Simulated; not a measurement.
# Au3Cd3Ce3, a composed functional +U: a self-consistent calculation at fixed positions

Program: an electronic-structure code (development build), plane waves with its own PAW datasets. The cell is strained, with displaced atoms. It was generated, and needn't be a real material.

## Input

Lengths are in Å, energies in eV and positions fractional. Keys for the starting density, mixing and convergence are left out.

```yaml
crystal:
  lattice:
    - [7.883141, -0.033052, -0.004997]
    - [-3.970195, 6.801212, 0.001603]
    - [-0.002617, -0.000541, 4.095314]
  symmetry: { detect: false, time_reversal: true }
  atoms:
    - { symbol: Au, position: [0.988218, 0.988684, 0.014364] }
    - { symbol: Cd, position: [0.720899, 0.943223, 0.524293] }
    - { symbol: Cd, position: [0.212695, 0.239791, 0.434175] }
    - { symbol: Cd, position: [0.984437, 0.777462, 0.515253] }
    - { symbol: Au, position: [0.345914, 0.667108, 0.466527] }
    - { symbol: Au, position: [0.648156, 0.315424, 0.473566] }
    - { symbol: Ce, position: [0.427435, 0.036494, 0.018547] }
    - { symbol: Ce, position: [0.576888, 0.579878, 0.966571] }
    - { symbol: Ce, position: [0.932327, 0.337347, 0.899445] }
kpoints:
  mp_grid: { grid: [3, 3, 5], shift: [0.5, 0.0, 0.0] }
magnetization:
  spin_polarized: false
scf:
  occupations: { method: gaussian, width: 0.0355 }
hamiltonian:
  pseudopotentials: { kind: paw }
  xc:
    exchange: { pbe: { weight: 1.0, kappa: 0.801, mu: 0.1927 } }
    correlation: pbesol
  hubbard: { projectors: atomic, sites: [{ species: Ce, l: f, u_eff: 2.48 }] }
basis:
  ecutwfc: 420
```

## Result

- Free energy: -83767.1395 eV per cell, -9307.4599 eV per atom (its zero depends on the PAW datasets)
- Energy extrapolated to zero smearing: -83767.1330 eV per cell
- Valence electrons: 153
- k-points at the start of the run: 23
- Spin: not polarised

Electrons near each atom are the smooth valence density's integral over a sphere (radii in Å: Au 1.40, Cd 1.40, Ce 1.40). The spheres may overlap, only waves up to 11 Å⁻¹ are summed, and the values aren't ionic charges.

| Atom | Electrons |
|---|---|
| Au 1 | 18.09 |
| Cd 2 | 18.97 |
| Cd 3 | 18.90 |
| Cd 4 | 18.87 |
| Au 5 | 17.88 |
| Au 6 | 18.05 |
| Ce 7 | 9.34 |
| Ce 8 | 9.30 |
| Ce 9 | 9.33 |

Eigenvalues of the Hubbard occupation matrices (for one spin):

- Ce 7 4f: 0.01 0.02 0.02 0.03 0.03 0.04 0.42
- Ce 8 4f: 0.01 0.02 0.02 0.03 0.03 0.03 0.42
- Ce 9 4f: 0.01 0.01 0.02 0.02 0.03 0.03 0.44

Long-wave Fourier components of the smooth valence density, as its integral over the cell times exp(-iG·r), in electrons:

| h k l | d, Å | Re | Im |
|---|---|---|---|
| 1 -1 0 | 6.841 | 21.5 | 3.63 |
| 1 0 0 | 6.791 | 7.83 | 7.13 |
| 0 1 0 | 6.785 | 19.1 | 0.73 |
| 0 0 1 | 4.095 | -41.2 | -4.50 |
| 2 -1 0 | 3.942 | 28.9 | -18.6 |
| 1 -2 0 | 3.937 | 24.6 | 3.79 |
| 1 1 0 | 3.909 | 16.6 | 15.2 |
| 1 -1 -1 | 3.515 | 4.51 | 1.35 |
| 1 -1 1 | 3.512 | 1.27 | -8.84 |
| 1 0 -1 | 3.509 | 18.2 | -3.37 |
| 0 1 -1 | 3.506 | 11.5 | -6.55 |
| 0 1 1 | 3.506 | 0.53 | -7.40 |
| 1 0 1 | 3.505 | -3.53 | 4.48 |
| 2 -2 0 | 3.421 | -5.60 | 4.01 |

This state isn't known to be the ground state.
